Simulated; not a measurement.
# TaF3, a composed functional: a self-consistent calculation at fixed positions

Program: an electronic-structure code (development build), plane waves with its own PAW datasets. The cell is disordered. It was generated, and needn't be a real material.

## Input

Lengths are in Å, energies in eV and positions fractional. Keys for the starting density, mixing and convergence are left out.

```yaml
crystal:
  lattice:
    - [4.095912, 0.019356, -0.21299]
    - [-0.085441, 4.548345, -0.32036]
    - [-0.501677, 0.828808, 3.38292]
  atoms:
    - { symbol: Ta, position: [0.326656, 0.984352, 0.283533] }
    - { symbol: F, position: [0.768046, 0.725256, 0.937798] }
    - { symbol: F, position: [0.884966, 0.243126, 0.629321] }
    - { symbol: F, position: [0.15691, 0.539356, 0.848841] }
kpoints:
  mp_grid: { grid: [5, 4, 5], shift: [0.5, 0.0, 0.0] }
magnetization:
  spin_polarized: false
scf:
  occupations: { method: fermi_dirac }
  lower_state_search: "off"
hamiltonian:
  pseudopotentials: { kind: paw }
  xc: { exchange: b88, correlation: lda }
basis:
  ecutwfc: 420
```

## Result

- Free energy: -12504.7953 eV per cell, -3126.1988 eV per atom (its zero depends on the PAW datasets)
- Energy extrapolated to zero smearing: -12504.7191 eV per cell
- Valence electrons: 34
- k-points at the start of the run: 51
- Spin: not polarised

Electrons near each atom are the smooth valence density's integral over a sphere (radii in Å: Ta 1.40, F 0.96). The spheres may overlap, only waves up to 11 Å⁻¹ are summed, and the values aren't ionic charges.

| Atom | Electrons |
|---|---|
| Ta 1 | 10.31 |
| F 2 | 6.60 |
| F 3 | 6.60 |
| F 4 | 6.60 |

Long-wave Fourier components of the smooth valence density, as its integral over the cell times exp(-iG·r), in electrons:

| h k l | d, Å | Re | Im |
|---|---|---|---|
| 0 1 0 | 4.493 | 2.05 | 2.38 |
| 1 0 0 | 4.025 | 4.80 | -2.26 |
| 0 0 1 | 3.403 | 3.31 | 4.23 |
| 1 1 0 | 3.033 | -5.92 | -5.12 |
| 0 1 1 | 2.968 | -3.90 | -1.03 |
| 1 -1 0 | 2.964 | -5.70 | 1.11 |
| 1 0 -1 | 2.887 | 6.17 | -7.22 |
| 1 -1 -1 | 2.585 | 14.5 | -0.39 |
| 0 1 -1 | 2.513 | -5.91 | 17.3 |
| 1 0 1 | 2.383 | -4.99 | 7.69 |
| 1 1 -1 | 2.298 | -1.73 | 4.40 |
| 0 2 0 | 2.246 | -0.22 | -2.98 |
| 1 1 1 | 2.232 | -11.7 | 6.30 |
| 0 2 1 | 2.042 | 3.54 | -7.17 |

This state isn't known to be the ground state.
